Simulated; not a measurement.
# Sn2Ti2Pt2BeTe, r2SCAN: a self-consistent calculation at fixed positions

Program: an electronic-structure code (development build), plane waves with its own PAW datasets. The cell is a stack of two films. It was generated, and needn't be a real material.

## Input

Lengths are in Å, energies in eV and positions fractional. Keys for the starting density, mixing and convergence are left out.

```yaml
crystal:
  lattice:
    - [4.167528, -0.083807, -0.099802]
    - [2.011185, 3.57374, -0.111854]
    - [-0.276586, -0.198254, 11.463249]
  atoms:
    - { symbol: Sn, position: [0.981555, 0.212814, 0.055064] }
    - { symbol: Sn, position: [0.36264, 0.517248, 0.39741] }
    - { symbol: Ti, position: [0.688181, 0.834264, 0.216135] }
    - { symbol: Ti, position: [0.050283, 0.147012, 0.560855] }
    - { symbol: Pt, position: [0.039839, 0.218293, 0.291685] }
    - { symbol: Pt, position: [0.362448, 0.494012, 0.629663] }
    - { symbol: Be, position: [0.456198, 0.62764, 0.806428] }
    - { symbol: Te, position: [0.78254, 0.930815, 0.851059] }
kpoints:
  mp_grid: { grid: [5, 5, 2], shift: [0.5, 0.0, 0.0] }
magnetization:
  spin_polarized: false
scf:
  occupations: { method: fermi_dirac }
  lower_state_search: "off"
hamiltonian:
  pseudopotentials: { kind: paw }
  xc: r2scan
basis:
  ecutwfc: 500
```

## Result

- Free energy: -49248.8497 eV per cell, -6156.1062 eV per atom (its zero depends on the PAW datasets)
- Energy extrapolated to zero smearing: -49248.7609 eV per cell
- Valence electrons: 106
- k-points at the start of the run: 26
- Spin: not polarised

Electrons near each atom are the smooth valence density's integral over a sphere (radii in Å: Sn 1.40, Ti 1.40, Pt 1.40, Be 1.31, Te 1.40). The spheres may overlap, only waves up to 11 Å⁻¹ are summed, and the values aren't ionic charges.

| Atom | Electrons |
|---|---|
| Sn 1 | 12.27 |
| Sn 2 | 12.52 |
| Ti 3 | 10.91 |
| Ti 4 | 10.87 |
| Pt 5 | 17.38 |
| Pt 6 | 17.26 |
| Be 7 | 2.18 |
| Te 8 | 14.19 |

Long-wave Fourier components of the smooth valence density, as its integral over the cell times exp(-iG·r), in electrons:

| h k l | d, Å | Re | Im |
|---|---|---|---|
| 0 0 1 | 11.448 | -13.0 | -9.64 |
| 0 0 2 | 5.724 | -9.07 | -1.43 |
| 0 0 3 | 3.816 | 7.82 | 17.9 |
| 1 0 0 | 3.672 | 13.4 | -3.43 |
| 0 1 0 | 3.612 | 0.96 | -15.2 |
| 1 1 0 | 3.543 | 9.78 | -1.60 |
| 1 0 -1 | 3.522 | 8.97 | 34.0 |
| 0 1 -1 | 3.480 | 27.6 | 5.94 |
| 1 0 1 | 3.471 | 9.11 | 13.7 |
| 1 1 -1 | 3.443 | 9.12 | -11.8 |
| 0 1 1 | 3.409 | 10.1 | 2.96 |
| 1 1 1 | 3.329 | -33.7 | 5.09 |
| 1 0 -2 | 3.127 | 11.6 | -8.78 |
| 0 1 -2 | 3.105 | 2.03 | -14.7 |

This state isn't known to be the ground state.
